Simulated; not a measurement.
# Ca6As6, PBE: a self-consistent calculation at fixed positions

Program: an electronic-structure code (development build), plane waves with its own PAW datasets. The cell is a slab in vacuum. It was generated, and needn't be a real material.

## Input

Lengths are in Å, energies in eV and positions fractional. Keys for the starting density, mixing and convergence are left out.

```yaml
crystal:
  lattice:
    - [7.793766, 0.0, 0.0]
    - [0.322533, 5.947518, 0.0]
    - [0.0, 0.0, 21.85254499]
  atoms:
    - { symbol: Ca, position: [0.751874, 0.511571, 0.49141096] }
    - { symbol: Ca, position: [0.272251, 0.502673, 0.41416358] }
    - { symbol: Ca, position: [0.214714, 0.498939, 0.60660037] }
    - { symbol: As, position: [0.589617, 0.316964, 0.60494667] }
    - { symbol: As, position: [0.56538, 0.706946, 0.59572065] }
    - { symbol: As, position: [0.583919, 0.223423, 0.39339963] }
    - { symbol: As, position: [0.590685, 0.7655, 0.39785293] }
    - { symbol: As, position: [0.036709, 0.218588, 0.50126838] }
    - { symbol: As, position: [0.066043, 0.799624, 0.50127211] }
    - { symbol: Ca, position: [0.919731, 0.995119, 0.394789] }
    - { symbol: Ca, position: [0.395027, 0.007599, 0.50188415] }
    - { symbol: Ca, position: [0.887127, 0.010167, 0.59083699] }
kpoints:
  mp_grid: { grid: [3, 3, 1], shift: [0.0, 0.0, 0.0] }
magnetization:
  spin_polarized: false
scf:
  occupations: { method: fermi_dirac }
hamiltonian:
  pseudopotentials: { kind: paw }
  xc: pbe
basis:
  ecutwfc: 420
```

## Result

- Free energy: -40044.4830 eV per cell, -3337.0403 eV per atom (its zero depends on the PAW datasets)
- Energy extrapolated to zero smearing: -40044.3782 eV per cell
- Valence electrons: 150
- k-points at the start of the run: 5
- Spin: not polarised

Electrons near each atom are the smooth valence density's integral over a sphere (radii in Å: Ca 1.40, As 1.40). The spheres may overlap, only waves up to 11 Å⁻¹ are summed, and the values aren't ionic charges.

| Atom | Electrons |
|---|---|
| Ca 1 | 8.56 |
| Ca 2 | 8.41 |
| Ca 3 | 8.36 |
| As 4 | 14.08 |
| As 5 | 14.10 |
| As 6 | 13.94 |
| As 7 | 13.96 |
| As 8 | 14.24 |
| As 9 | 14.23 |
| Ca 10 | 8.48 |
| Ca 11 | 8.46 |
| Ca 12 | 8.57 |

Long-wave Fourier components of the smooth valence density, as the integral over the cell of the density times exp(-iG·r), in electrons:

| h k l | d, Å | Re | Im |
|---|---|---|---|
| 0 0 1 | 21.852 | -129 | -0.46 |
| 0 0 2 | 10.926 | 77.0 | 0.47 |
| 1 0 0 | 7.782 | -14.7 | 15.4 |
| 1 0 1 | 7.331 | 9.62 | -9.89 |
| 1 0 -1 | 7.331 | 5.35 | -11.8 |
| 0 0 3 | 7.284 | -17.2 | 0.07 |
| 1 0 2 | 6.339 | 8.07 | -2.03 |
| 1 0 -2 | 6.339 | 12.9 | 0.85 |
| 0 1 0 | 5.947 | 1.31 | 0.45 |
| 0 1 1 | 5.739 | -1.68 | -9.24 |
| 0 1 -1 | 5.739 | -2.77 | 7.29 |
| 0 0 4 | 5.463 | -25.5 | -0.82 |
| 1 0 3 | 5.318 | -30.2 | 14.7 |
| 1 0 -3 | 5.318 | -30.9 | 12.0 |

This state isn't known to be the ground state.
